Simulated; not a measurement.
# Lu2Cd2, r2SCAN: a self-consistent calculation at fixed positions

Program: an electronic-structure code (development build), plane waves with its own PAW datasets. The cell is a slab in vacuum. It was generated, and needn't be a real material.

## Input

Lengths are in Å, energies in eV and positions fractional. Keys for the starting density, mixing and convergence are left out.

```yaml
crystal:
  lattice:
    - [7.332672, 0.0, 0.0]
    - [1.220963, -4.052118, 0.0]
    - [0.0, 0.0, 15.778584]
  atoms:
    - { symbol: Lu, position: [0.342488, 0.218152, 0.090283] }
    - { symbol: Lu, position: [0.818408, 0.481915, 0.19524] }
    - { symbol: Cd, position: [0.598663, 0.579765, 0.022375] }
    - { symbol: Cd, position: [0.077624, 0.809113, 0.139275] }
kpoints:
  mp_grid: { grid: [3, 5, 1], shift: [0.0, 0.0, 0.0] }
magnetization:
  spin_polarized: false
scf:
  occupations: { method: fermi_dirac }
  lower_state_search: "off"
hamiltonian:
  pseudopotentials: { kind: paw }
  xc: r2scan
basis:
  ecutwfc: 500
```

## Result

- Free energy: -46019.3594 eV per cell, -11504.8398 eV per atom (its zero depends on the PAW datasets)
- Energy extrapolated to zero smearing: -46019.2653 eV per cell
- Valence electrons: 90
- k-points at the start of the run: 8
- Spin: not polarised

Electrons near each atom are the smooth valence density's integral over a sphere (radii in Å: Lu 1.40, Cd 1.40). The spheres may overlap, only waves up to 11 Å⁻¹ are summed, and the values aren't ionic charges.

| Atom | Electrons |
|---|---|
| Lu 1 | 22.69 |
| Lu 2 | 22.65 |
| Cd 3 | 18.72 |
| Cd 4 | 18.90 |

Long-wave Fourier components of the smooth valence density, as its integral over the cell times exp(-iG·r), in electrons:

| h k l | d, Å | Re | Im |
|---|---|---|---|
| 0 0 1 | 15.779 | 61.1 | -54.1 |
| 0 0 2 | 7.889 | 6.53 | -59.6 |
| 1 0 0 | 7.021 | -1.65 | 3.59 |
| 1 0 1 | 6.415 | -7.56 | -16.3 |
| 1 0 -1 | 6.415 | -15.4 | 8.57 |
| 0 0 3 | 5.260 | -20.7 | -26.1 |
| 1 0 2 | 5.245 | -37.0 | -17.6 |
| 1 0 -2 | 5.245 | -19.2 | -5.12 |
| 1 0 3 | 4.209 | -55.7 | 15.1 |
| 1 0 -3 | 4.209 | -4.45 | -12.0 |
| 0 1 0 | 4.052 | -23.6 | 1.08 |
| 1 1 0 | 4.052 | -5.27 | -15.1 |
| 0 0 4 | 3.945 | -10.4 | 1.37 |
| 0 1 1 | 3.925 | -13.2 | 13.7 |

This state isn't known to be the ground state.
